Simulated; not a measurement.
# Cs2Ni2Br6, r2SCAN: a self-consistent calculation at fixed positions

Program: an electronic-structure code (development build), plane waves with its own PAW datasets. The cell matches entry 1562944 of the Crystallography Open Database, at 1.048 times its volume per atom.

## Input

Lengths are in Å, energies in eV and positions fractional. Keys for the starting density, mixing and convergence are left out.

```yaml
crystal:
  lattice:
    - [7.547769, 0.0, 0.0]
    - [-3.773884, 6.536561, 0.0]
    - [0.0, 0.0, 6.299592]
  atoms:
    - { symbol: Cs, position: [0.3333, 0.6667, 0.75] }
    - { symbol: Cs, position: [0.6666, 0.3333, 0.25] }
    - { symbol: Ni, position: [0.0, 0.0, 0.0] }
    - { symbol: Ni, position: [0.0, 0.0, 0.5] }
    - { symbol: Br, position: [0.15752, 0.31504, 0.25] }
    - { symbol: Br, position: [0.84248, 0.15752, 0.75] }
    - { symbol: Br, position: [0.68496, 0.84248, 0.25] }
    - { symbol: Br, position: [0.84248, 0.68496, 0.75] }
    - { symbol: Br, position: [0.15752, 0.84248, 0.25] }
    - { symbol: Br, position: [0.31504, 0.15752, 0.75] }
kpoints:
  mp_grid: { grid: [3, 3, 3], shift: [0.0, 0.0, 0.5] }
magnetization:
  spin_polarized: false
scf:
  occupations: { method: fermi_dirac }
  lower_state_search: "off"
hamiltonian:
  pseudopotentials: { kind: paw }
  xc: r2scan
basis:
  ecutwfc: 500
```

## Result

- Free energy: -39830.0184 eV per cell, -3983.0018 eV per atom (its zero depends on the PAW datasets)
- Energy extrapolated to zero smearing: -39829.8137 eV per cell
- Valence electrons: 96
- k-points at the start of the run: 8
- Spin: not polarised

Electrons near each atom are the smooth valence density's integral over a sphere (radii in Å: Cs 1.40, Ni 1.38, Br 1.40). The spheres may overlap, only waves up to 11 Å⁻¹ are summed, and the values aren't ionic charges.

| Atom | Electrons |
|---|---|
| Cs 1 | 6.67 |
| Cs 2 | 6.67 |
| Ni 3 | 17.20 |
| Ni 4 | 17.20 |
| Br 5 | 6.11 |
| Br 6 | 6.11 |
| Br 7 | 6.11 |
| Br 8 | 6.11 |
| Br 9 | 6.11 |
| Br 10 | 6.11 |

Long-wave Fourier components of the smooth valence density, as its integral over the cell times exp(-iG·r), in electrons:

| h k l | d, Å | Re | Im |
|---|---|---|---|
| 0 1 0 | 6.537 | 34.8 | 0.00 |
| 1 0 0 | 6.537 | 34.8 | 0.00 |
| 1 -1 0 | 6.537 | 34.8 | 0.00 |
| 0 1 1 | 4.536 | -1.97 | 0.00 |
| 0 1 -1 | 4.536 | 1.97 | 0.00 |
| 1 0 1 | 4.536 | 1.97 | 0.00 |
| 1 0 -1 | 4.536 | -1.97 | 0.00 |
| 1 -1 1 | 4.536 | -1.97 | 0.00 |
| 1 -1 -1 | 4.536 | 1.97 | 0.00 |
| 1 1 0 | 3.774 | 30.2 | 0.00 |
| 1 -2 0 | 3.774 | 30.2 | 0.00 |
| 2 -1 0 | 3.774 | 30.2 | 0.01 |
| 0 2 0 | 3.268 | 14.8 | 0.00 |
| 2 0 0 | 3.268 | 14.8 | 0.00 |

This state isn't known to be the ground state.
